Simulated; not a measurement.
# ReCl4, a composed functional: a self-consistent calculation at fixed positions

Program: an electronic-structure code (development build), plane waves with its own PAW datasets. The system is an isolated atom, molecule or cluster in a periodic box.

## Input

Lengths are in Å, energies in eV and positions fractional. Keys for the starting density, mixing and convergence are left out.

```yaml
crystal:
  lattice:
    - [13.701319, 0.0, 0.0]
    - [0.0, 13.931112, 0.0]
    - [0.0, 0.0, 13.207334]
  atoms:
    - { symbol: Re, position: [0.507259753, 0.499553469, 0.498675789], spin: 2 }
    - { symbol: Cl, position: [0.407829456, 0.59872522, 0.392845436] }
    - { symbol: Cl, position: [0.621318139, 0.627564476, 0.516266267] }
    - { symbol: Cl, position: [0.593107898, 0.405002648, 0.607154564] }
    - { symbol: Cl, position: [0.378681861, 0.372435524, 0.482152259] }
kpoints:
  mp_grid: { grid: [1, 1, 1], shift: [0.0, 0.0, 0.0] }
magnetization:
  spin_polarized: true
scf:
  occupations: { method: fermi_dirac }
hamiltonian:
  pseudopotentials: { kind: paw }
  xc:
    exchange: { pbe: { weight: 1.0, kappa: 0.796, mu: 0.1671 } }
    correlation: lyp
total_charge: 1
basis:
  ecutwfc: 420
```

## Result

- Free energy: -15047.0856 eV per cell, -3009.4171 eV per atom (its zero depends on the PAW datasets)
- Energy extrapolated to zero smearing: -15047.0049 eV per cell
- Valence electrons: 42
- k-points at the start of the run: 1
- Spin: collinear
- Total spin moment of the cell: about 2.0 μB

Electrons near each atom are the smooth valence density's integral over a sphere (radii in Å: Re 1.40, Cl 1.28). The spheres may overlap, only waves up to 11 Å⁻¹ are summed, and the values aren't ionic charges. The spin moments are the program's own, from other spheres that don't overlap.

| Atom | Electrons | Spin moment, μB |
|---|---|---|
| Re 1 | 13.09 | 1.21 |
| Cl 2 | 6.02 | -0.02 |
| Cl 3 | 6.03 | 0.03 |
| Cl 4 | 6.08 | 0.01 |
| Cl 5 | 5.98 | -0.02 |

Long-wave Fourier components of the smooth valence density, as its integral over the cell times exp(-iG·r), in electrons:

| h k l | d, Å | Re | Im |
|---|---|---|---|
| 0 1 0 | 13.931 | -34.2 | 0.09 |
| 1 0 0 | 13.701 | -34.8 | 0.61 |
| 0 0 1 | 13.207 | -37.6 | -0.21 |
| 1 1 0 | 9.768 | 26.5 | -0.73 |
| 1 -1 0 | 9.768 | 31.3 | -0.57 |
| 0 1 1 | 9.585 | 34.3 | 0.06 |
| 0 1 -1 | 9.585 | 27.2 | -0.18 |
| 1 0 1 | 9.509 | 25.9 | -0.41 |
| 1 0 -1 | 9.509 | 36.5 | -0.79 |
| 1 1 1 | 7.854 | -21.8 | 0.55 |
| 1 1 -1 | 7.854 | -24.1 | 0.80 |
| 1 -1 1 | 7.854 | -22.0 | 0.46 |
| 1 -1 -1 | 7.854 | -36.2 | 0.69 |
| 0 2 0 | 6.966 | 16.7 | -0.04 |

This state isn't known to be the ground state.
